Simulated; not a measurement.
# Gd4O4, r2SCAN: a self-consistent calculation at fixed positions

Program: an electronic-structure code (development build), plane waves with its own PAW datasets. The cell is disordered. It was generated, and needn't be a real material.

## Input

Lengths are in Å, energies in eV and positions fractional. Keys for the starting density, mixing and convergence are left out.

```yaml
crystal:
  lattice:
    - [5.504711, -0.149342, -0.02792]
    - [1.307519, 5.038617, 0.387859]
    - [0.563763, -0.797179, 6.394544]
  atoms:
    - { symbol: Gd, position: [0.11505, 0.500286, 0.061465] }
    - { symbol: Gd, position: [0.061668, 0.797047, 0.590524] }
    - { symbol: Gd, position: [0.642465, 0.395069, 0.618118] }
    - { symbol: Gd, position: [0.563299, 0.92344, 0.966738] }
    - { symbol: O, position: [0.137216, 0.310556, 0.436378] }
    - { symbol: O, position: [0.705369, 0.288143, 0.213247] }
    - { symbol: O, position: [0.180195, 0.030032, 0.251928] }
    - { symbol: O, position: [0.470614, 0.093529, 0.359714] }
kpoints:
  mp_grid: { grid: [4, 4, 3], shift: [0.5, 0.0, 0.0] }
magnetization:
  spin_polarized: false
scf:
  occupations: { method: methfessel_paxton, width: 0.2353 }
hamiltonian:
  pseudopotentials: { kind: paw }
  xc: r2scan
basis:
  ecutwfc: 500
```

## Result

- Free energy: -39619.8620 eV per cell, -4952.4827 eV per atom (its zero depends on the PAW datasets)
- Energy extrapolated to zero smearing: -39619.9299 eV per cell
- Valence electrons: 96
- k-points at the start of the run: 24
- Spin: not polarised

Electrons near each atom are the smooth valence density's integral over a sphere (radii in Å: Gd 1.40, O 0.95). The spheres may overlap, only waves up to 11 Å⁻¹ are summed, and the values aren't ionic charges.

| Atom | Electrons |
|---|---|
| Gd 1 | 15.75 |
| Gd 2 | 15.81 |
| Gd 3 | 15.79 |
| Gd 4 | 15.81 |
| O 5 | 5.46 |
| O 6 | 5.41 |
| O 7 | 5.44 |
| O 8 | 5.36 |

Long-wave Fourier components of the smooth valence density, as its integral over the cell times exp(-iG·r), in electrons:

| h k l | d, Å | Re | Im |
|---|---|---|---|
| 0 0 1 | 6.439 | -2.54 | -1.53 |
| 1 0 0 | 5.344 | 0.89 | -2.91 |
| 0 1 0 | 5.082 | -2.28 | -2.87 |
| 1 0 1 | 4.314 | -18.0 | -4.53 |
| 1 1 0 | 4.187 | -4.97 | 10.3 |
| 0 1 -1 | 4.078 | 15.0 | 10.5 |
| 1 0 -1 | 3.936 | 3.30 | 2.37 |
| 0 1 1 | 3.906 | -10.1 | 2.25 |
| 1 1 1 | 3.571 | -30.3 | 12.9 |
| 1 1 -1 | 3.453 | -22.3 | -10.7 |
| 1 -1 0 | 3.325 | -19.4 | -11.6 |
| 0 0 2 | 3.219 | 17.2 | -18.6 |
| 1 -1 1 | 3.065 | -6.89 | 33.5 |
| 1 0 2 | 2.879 | 5.46 | -17.2 |

This state isn't known to be the ground state.
